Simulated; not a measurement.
# Mg2Pb2Li3Ba, a composed functional: a self-consistent calculation at fixed positions

Program: an electronic-structure code (development build), plane waves with its own PAW datasets. The cell is a crystal's, with a point defect. It was generated, and needn't be a real material.

## Input

Lengths are in Å, energies in eV and positions fractional. Keys for the starting density, mixing and convergence are left out.

```yaml
crystal:
  lattice:
    - [-3.858948, 6.970457, 3.48999]
    - [3.630401, -0.141268, 3.543979]
    - [3.64836, 3.459548, -0.159227]
  atoms:
    - { symbol: Mg, position: [0.00885, 0.009027, 0.997898] }
    - { symbol: Mg, position: [0.49315, 0.497007, 0.008794] }
    - { symbol: Pb, position: [0.251521, 0.75959, 0.500899] }
    - { symbol: Pb, position: [0.753203, 0.272409, 0.495864] }
    - { symbol: Li, position: [0.137375, 0.387119, 0.252977] }
    - { symbol: Li, position: [0.617201, 0.878159, 0.247417] }
    - { symbol: Li, position: [0.37198, 0.130251, 0.75265] }
    - { symbol: Ba, position: [0.864895, 0.607117, 0.766822] }
kpoints:
  mp_grid: { grid: [1, 3, 3], shift: [0, 0, 0] }
magnetization:
  spin_polarized: false
scf:
  occupations: { method: cold, width: 0.0245 }
hamiltonian:
  pseudopotentials: { kind: paw }
  xc:
    exchange: pbe
    correlation: pbe
    exx: { coeff: 0.411, omega: 0.321 }
basis:
  ecutwfc: 420
```

## Result

The hybrid ran on the mesh above. Its free energy and density were then corrected to a 2×4×4 mesh, by adding the change that a PBE run showed between the two meshes.

- Free energy: -34245.7891 eV per cell, -4280.7236 eV per atom (its zero depends on the PAW datasets)
- Valence electrons: 67
- k-points at the start of the run: 5
- Spin: not polarised

Electrons near each atom are the smooth valence density's integral over a sphere (radii in Å: Mg 1.40, Pb 1.40, Li 1.40, Ba 1.40). The spheres may overlap, only waves up to 11 Å⁻¹ are summed, and the values aren't ionic charges.

| Atom | Electrons |
|---|---|
| Mg 1 | 8.84 |
| Mg 2 | 8.75 |
| Pb 3 | 12.08 |
| Pb 4 | 12.20 |
| Li 5 | 2.59 |
| Li 6 | 2.60 |
| Li 7 | 2.51 |
| Ba 8 | 7.60 |

Long-wave Fourier components of the smooth valence density, as its integral over the cell times exp(-iG·r), in electrons:

| h k l | d, Å | Re | Im |
|---|---|---|---|
| 1 0 0 | 8.337 | 3.62 | 3.27 |
| 0 1 0 | 4.378 | -3.85 | 1.59 |
| 0 1 1 | 4.322 | -1.66 | -2.55 |
| 1 0 1 | 4.298 | -2.27 | 2.67 |
| 0 0 1 | 4.244 | -3.37 | 2.72 |
| 1 -1 0 | 4.220 | -4.20 | -4.78 |
| 2 0 0 | 4.168 | -4.82 | 3.61 |
| 1 1 1 | 3.999 | -2.83 | -1.73 |
| 1 -1 -1 | 3.694 | 22.6 | 1.33 |
| 1 1 0 | 3.604 | 22.3 | -2.92 |
| 2 0 1 | 3.503 | 22.0 | -0.84 |
| 1 0 -1 | 3.416 | 1.76 | -2.48 |
| 2 -1 0 | 3.354 | 2.29 | -2.73 |
| 2 1 1 | 3.158 | 1.42 | -2.84 |

This state isn't known to be the ground state.
